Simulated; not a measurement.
# Ba3RhSb4Zn2, a composed functional: a self-consistent calculation at fixed positions

Program: an electronic-structure code (development build), plane waves with its own PAW datasets. The cell is a crystal's, with a point defect. It was generated, and needn't be a real material.

## Input

Lengths are in Å, energies in eV and positions fractional. Keys for the starting density, mixing and convergence are left out.

```yaml
crystal:
  lattice:
    - [0.184015, 0.019622, 6.658656]
    - [7.103986, -3.637722, 3.506028]
    - [6.81597, 3.433347, -3.132351]
  atoms:
    - { symbol: Ba, position: [0.304206, 0.064421, 0.666626] }
    - { symbol: Ba, position: [0.682819, 0.956337, 0.308325] }
    - { symbol: Rh, position: [0.19408, 0.679692, 0.052522] }
    - { symbol: Ba, position: [0.786756, 0.335852, 0.931812] }
    - { symbol: Sb, position: [0.314684, 0.795951, 0.418852] }
    - { symbol: Sb, position: [0.71055, 0.183807, 0.586347] }
    - { symbol: Sb, position: [0.186174, 0.429071, 0.80896] }
    - { symbol: Sb, position: [0.804129, 0.581357, 0.195473] }
    - { symbol: Zn, position: [0.243816, 0.491818, 0.484822] }
    - { symbol: Zn, position: [0.746582, 0.509977, 0.504428] }
kpoints:
  mp_grid: { grid: [4, 3, 3], shift: [0.0, 0.5, 0.0] }
magnetization:
  spin_polarized: false
scf:
  occupations: { method: fermi_dirac }
  lower_state_search: "off"
hamiltonian:
  pseudopotentials: { kind: paw }
  xc:
    exchange: { pbe: { weight: 1.0, kappa: 0.483, mu: 0.1499 } }
    correlation: lyp
basis:
  ecutwfc: 420
```

## Result

- Free energy: -56175.4441 eV per cell, -5617.5444 eV per atom (its zero depends on the PAW datasets)
- Energy extrapolated to zero smearing: -56175.3275 eV per cell
- Valence electrons: 131
- k-points at the start of the run: 19
- Spin: not polarised

Electrons near each atom are the smooth valence density's integral over a sphere (radii in Å: Ba 1.40, Rh 1.40, Sb 1.40, Zn 1.40). The spheres may overlap, only waves up to 11 Å⁻¹ are summed, and the values aren't ionic charges.

| Atom | Electrons |
|---|---|
| Ba 1 | 7.37 |
| Ba 2 | 7.37 |
| Rh 3 | 15.69 |
| Ba 4 | 7.39 |
| Sb 5 | 13.25 |
| Sb 6 | 13.15 |
| Sb 7 | 13.21 |
| Sb 8 | 13.20 |
| Zn 9 | 11.35 |
| Zn 10 | 11.44 |

Long-wave Fourier components of the smooth valence density, as its integral over the cell times exp(-iG·r), in electrons:

| h k l | d, Å | Re | Im |
|---|---|---|---|
| 0 1 1 | 6.950 | 25.6 | 8.32 |
| 0 1 0 | 6.392 | -32.4 | 7.93 |
| 0 0 1 | 6.240 | -20.4 | -2.78 |
| 1 1 0 | 6.131 | 5.49 | 5.61 |
| 1 0 -1 | 5.876 | 5.38 | -7.69 |
| 1 0 0 | 4.867 | 2.90 | -6.50 |
| 1 1 -1 | 4.833 | 3.61 | 7.50 |
| 1 2 0 | 4.084 | 16.1 | 4.03 |
| 1 1 1 | 4.024 | -12.0 | 5.83 |
| 1 -1 -1 | 3.951 | 11.2 | -3.53 |
| 0 2 1 | 3.932 | -22.3 | -0.87 |
| 1 2 1 | 3.903 | -7.53 | 3.45 |
| 1 0 -2 | 3.861 | -17.4 | -5.64 |
| 0 1 2 | 3.827 | -15.6 | 4.22 |

This state isn't known to be the ground state.
